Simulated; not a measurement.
# Bi2N4, r2SCAN: a self-consistent calculation at fixed positions

Program: an electronic-structure code (development build), plane waves with its own PAW datasets. The cell is a known structure type with other elements put in, at an estimated volume. It was generated, and needn't be a real material.

## Input

Lengths are in Å, energies in eV and positions fractional. Keys for the starting density, mixing and convergence are left out.

```yaml
crystal:
  lattice:
    - [0.0, 3.501169, 3.501169]
    - [3.501169, 0.0, 3.501169]
    - [3.501169, 3.501169, 0.0]
  atoms:
    - { symbol: Bi, position: [0.0, 0.0, 0.0] }
    - { symbol: Bi, position: [0.25, 0.25, 0.25] }
    - { symbol: "N", position: [0.625, 0.625, 0.625] }
    - { symbol: "N", position: [0.125, 0.625, 0.625] }
    - { symbol: "N", position: [0.625, 0.625, 0.125] }
    - { symbol: "N", position: [0.625, 0.125, 0.625] }
kpoints:
  mp_grid: { grid: [5, 5, 5], shift: [0.0, 0.0, 0.0] }
magnetization:
  spin_polarized: false
scf:
  occupations: { method: fermi_dirac }
  lower_state_search: "off"
hamiltonian:
  pseudopotentials: { kind: paw }
  xc: r2scan
basis:
  ecutwfc: 500
```

## Result

- Free energy: -26344.0537 eV per cell, -4390.6756 eV per atom (its zero depends on the PAW datasets)
- Energy extrapolated to zero smearing: -26343.9993 eV per cell
- Valence electrons: 50
- k-points at the start of the run: 10
- Spin: not polarised

Electrons near each atom are the smooth valence density's integral over a sphere (radii in Å: Bi 1.40, N 1.02). The spheres may overlap, only waves up to 11 Å⁻¹ are summed, and the values aren't ionic charges.

| Atom | Electrons |
|---|---|
| Bi 1 | 12.65 |
| Bi 2 | 12.65 |
| N 3 | 4.28 |
| N 4 | 4.28 |
| N 5 | 4.28 |
| N 6 | 4.28 |

Long-wave Fourier components of the smooth valence density, as its integral over the cell times exp(-iG·r), in electrons:

| h k l | d, Å | Re | Im |
|---|---|---|---|
| 0 0 1 | 4.043 | 4.45 | -4.45 |
| 0 1 0 | 4.043 | 4.45 | -4.45 |
| 1 0 0 | 4.043 | 4.45 | -4.45 |
| 1 1 1 | 4.043 | 4.45 | 4.45 |
| 0 1 -1 | 2.476 | 12.3 | 0.00 |
| 1 0 -1 | 2.476 | 12.3 | 0.00 |
| 1 1 2 | 2.476 | 12.3 | 0.00 |
| 1 2 1 | 2.476 | 12.3 | 0.00 |
| 1 -1 0 | 2.476 | 12.3 | 0.00 |
| 2 1 1 | 2.476 | 12.3 | 0.00 |
| 0 1 2 | 2.111 | 7.90 | 7.90 |
| 0 2 1 | 2.111 | 7.90 | 7.90 |
| 1 0 2 | 2.111 | 7.90 | 7.90 |
| 1 1 -1 | 2.111 | 7.90 | -7.90 |

This state isn't known to be the ground state.
